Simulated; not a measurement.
# CH4, LDA: a self-consistent calculation at fixed positions

Program: an electronic-structure code (development build), plane waves with its own PAW datasets. The system is an isolated atom, molecule or cluster in a periodic box.

## Input

Lengths are in Å, energies in eV and positions fractional. Keys for the starting density, mixing and convergence are left out.

```yaml
crystal:
  lattice:
    - [12.092422, 0.0, 0.0]
    - [0.0, 12.392793, 0.0]
    - [0.0, 0.0, 12.409653]
  atoms:
    - { symbol: C, position: [0.500163026, 0.494799983, 0.496828864] }
    - { symbol: H, position: [0.546800577, 0.507797278, 0.567775923] }
    - { symbol: H, position: [0.556437017, 0.493796027, 0.432224077] }
    - { symbol: H, position: [0.443562983, 0.432812118, 0.492283938] }
    - { symbol: H, position: [0.45256102, 0.567187882, 0.490168374] }
kpoints:
  mp_grid: { grid: [1, 1, 1], shift: [0.0, 0.0, 0.0] }
magnetization:
  spin_polarized: false
scf:
  occupations: { method: fermi_dirac }
  lower_state_search: "off"
hamiltonian:
  pseudopotentials: { kind: paw }
  xc: lda
basis:
  ecutwfc: 420
```

## Result

- Free energy: -305.9409 eV per cell, -61.1882 eV per atom (its zero depends on the PAW datasets)
- Energy extrapolated to zero smearing: -305.9409 eV per cell
- Valence electrons: 8
- k-points at the start of the run: 1
- Spin: not polarised

Electrons near each atom are the smooth valence density's integral over a sphere (radii in Å: C 1.06, H 0.66). The spheres may overlap, only waves up to 11 Å⁻¹ are summed, and the values aren't ionic charges.

| Atom | Electrons |
|---|---|
| C 1 | 4.76 |
| H 2 | 0.89 |
| H 3 | 0.91 |
| H 4 | 0.93 |
| H 5 | 0.89 |

Long-wave Fourier components of the smooth valence density, as its integral over the cell times exp(-iG·r), in electrons:

| h k l | d, Å | Re | Im |
|---|---|---|---|
| 0 0 1 | 12.410 | -7.60 | -0.18 |
| 0 1 0 | 12.393 | -7.60 | -0.13 |
| 1 0 0 | 12.092 | -7.57 | 0.00 |
| 0 1 1 | 8.769 | 7.20 | 0.29 |
| 0 1 -1 | 8.769 | 7.25 | -0.05 |
| 1 0 1 | 8.661 | 7.19 | 0.21 |
| 1 0 -1 | 8.661 | 7.21 | -0.12 |
| 1 1 0 | 8.655 | 7.19 | 0.07 |
| 1 -1 0 | 8.655 | 7.21 | -0.16 |
| 1 1 1 | 7.099 | -6.81 | -0.27 |
| 1 1 -1 | 7.099 | -6.86 | 0.05 |
| 1 -1 1 | 7.099 | -6.87 | -0.03 |
| 1 -1 -1 | 7.099 | -6.84 | 0.26 |
| 0 0 2 | 6.205 | 6.53 | 0.33 |

This state isn't known to be the ground state.
